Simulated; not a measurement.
# S4CrNb2, a composed functional: a self-consistent calculation at fixed positions

Program: an electronic-structure code (development build), plane waves with its own PAW datasets. The cell is a known structure type with other elements put in, then strained and with its atoms displaced. It was generated, and needn't be a real material.

## Input

Lengths are in Å, energies in eV and positions fractional. Keys for the starting density, mixing and convergence are left out.

```yaml
crystal:
  lattice:
    - [0.076491, 3.384567, -0.021471]
    - [3.72714, -1.638847, 5.42149]
    - [2.886663, 0.10071, -5.414867]
  atoms:
    - { symbol: S, position: [0.602692, 0.279331, 0.994889] }
    - { symbol: S, position: [0.332358, 0.71418, 0.01827] }
    - { symbol: Cr, position: [0.944544, 0.976585, 0.007551] }
    - { symbol: S, position: [0.886388, 0.800988, 0.579164] }
    - { symbol: S, position: [0.128527, 0.204341, 0.426683] }
    - { symbol: Nb, position: [0.207769, 0.520396, 0.346976] }
    - { symbol: Nb, position: [0.767947, 0.477307, 0.693923] }
kpoints:
  mp_grid: { grid: [6, 3, 4], shift: [0.5, 0.0, 0.5] }
magnetization:
  spin_polarized: false
scf:
  occupations: { method: fermi_dirac }
  lower_state_search: "off"
hamiltonian:
  pseudopotentials: { kind: paw }
  xc: { exchange: r2scan, correlation: pbesol }
basis:
  ecutwfc: 500
```

## Result

- Free energy: -16168.7580 eV per cell, -2309.8226 eV per atom (its zero depends on the PAW datasets)
- Energy extrapolated to zero smearing: -16168.6659 eV per cell
- Valence electrons: 64
- k-points at the start of the run: 36
- Spin: not polarised

Electrons near each atom are the smooth valence density's integral over a sphere (radii in Å: S 1.32, Cr 1.40, Nb 1.40). The spheres may overlap, only waves up to 11 Å⁻¹ are summed, and the values aren't ionic charges.

| Atom | Electrons |
|---|---|
| S 1 | 5.44 |
| S 2 | 5.56 |
| Cr 3 | 13.37 |
| S 4 | 5.65 |
| S 5 | 5.69 |
| Nb 6 | 11.57 |
| Nb 7 | 11.52 |

Long-wave Fourier components of the smooth valence density, as its integral over the cell times exp(-iG·r), in electrons:

| h k l | d, Å | Re | Im |
|---|---|---|---|
| 0 1 0 | 5.865 | -7.98 | 1.56 |
| 0 0 1 | 5.458 | 3.53 | 0.45 |
| 0 1 -1 | 5.413 | 18.0 | 3.15 |
| 0 1 1 | 3.313 | 13.4 | 0.11 |
| 0 2 -1 | 3.282 | 6.71 | 2.37 |
| 1 0 0 | 3.280 | 12.6 | 2.59 |
| 1 -1 0 | 3.220 | 6.52 | 0.84 |
| 0 1 -2 | 3.067 | 12.8 | 4.40 |
| 1 -1 1 | 3.003 | 16.9 | 0.35 |
| 0 2 0 | 2.933 | 12.7 | 2.84 |
| 1 0 -1 | 2.922 | 13.9 | 4.91 |
| 0 0 2 | 2.729 | 8.98 | 0.48 |
| 1 0 1 | 2.712 | -10.4 | 3.00 |
| 0 2 -2 | 2.706 | -8.35 | 0.46 |

This state isn't known to be the ground state.
